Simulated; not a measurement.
# Sn2Zr6, PBE: a self-consistent calculation at fixed positions

Program: an electronic-structure code (development build), plane waves with its own PAW datasets. The cell matches entry 1528001 of the Crystallography Open Database, at 0.983 times its volume per atom.

## Input

Lengths are in Å, energies in eV and positions fractional. Keys for the starting density, mixing and convergence are left out.

```yaml
crystal:
  lattice:
    - [5.598554, 0.0, 0.0]
    - [0.0, 5.598554, 0.0]
    - [0.0, 0.0, 5.598554]
  atoms:
    - { symbol: Sn, position: [0.0, 0.0, 0.0] }
    - { symbol: Sn, position: [0.5, 0.5, 0.5] }
    - { symbol: Zr, position: [0.25, 0.0, 0.5] }
    - { symbol: Zr, position: [0.5, 0.75, 0.0] }
    - { symbol: Zr, position: [0.75, 0.0, 0.5] }
    - { symbol: Zr, position: [0.5, 0.25, 0.0] }
    - { symbol: Zr, position: [0.0, 0.5, 0.75] }
    - { symbol: Zr, position: [0.0, 0.5, 0.25] }
kpoints:
  mp_grid: { grid: [3, 3, 3], shift: [0.0, 0.0, 0.0] }
magnetization:
  spin_polarized: false
scf:
  occupations: { method: fermi_dirac }
  lower_state_search: "off"
hamiltonian:
  pseudopotentials: { kind: paw }
  xc: pbe
basis:
  ecutwfc: 420
```

## Result

- Free energy: -37154.3443 eV per cell, -4644.2930 eV per atom (its zero depends on the PAW datasets)
- Energy extrapolated to zero smearing: -37154.1439 eV per cell
- Valence electrons: 100
- k-points at the start of the run: 4
- Spin: not polarised

Electrons near each atom are the smooth valence density's integral over a sphere (radii in Å: Sn 1.40, Zr 1.40). The spheres may overlap, only waves up to 11 Å⁻¹ are summed, and the values aren't ionic charges.

| Atom | Electrons |
|---|---|
| Sn 1 | 12.45 |
| Sn 2 | 12.45 |
| Zr 3 | 10.14 |
| Zr 4 | 10.14 |
| Zr 5 | 10.14 |
| Zr 6 | 10.14 |
| Zr 7 | 10.14 |
| Zr 8 | 10.14 |

Long-wave Fourier components of the smooth valence density, as its integral over the cell times exp(-iG·r), in electrons:

| h k l | d, Å | Re | Im |
|---|---|---|---|
| 0 1 1 | 3.959 | 4.40 | 0.00 |
| 0 1 -1 | 3.959 | 4.40 | 0.00 |
| 1 0 1 | 3.959 | 4.40 | 0.00 |
| 1 0 -1 | 3.959 | 4.40 | 0.00 |
| 1 1 0 | 3.959 | 4.40 | 0.00 |
| 1 -1 0 | 3.959 | 4.40 | 0.00 |
| 0 0 2 | 2.799 | 26.5 | 0.00 |
| 0 2 0 | 2.799 | 26.5 | 0.00 |
| 2 0 0 | 2.799 | 26.5 | 0.00 |
| 0 1 2 | 2.504 | 18.5 | 0.00 |
| 0 1 -2 | 2.504 | 18.5 | 0.00 |
| 0 2 1 | 2.504 | -18.5 | 0.00 |
| 0 2 -1 | 2.504 | -18.5 | 0.00 |
| 1 0 2 | 2.504 | -18.5 | 0.00 |

This state isn't known to be the ground state.
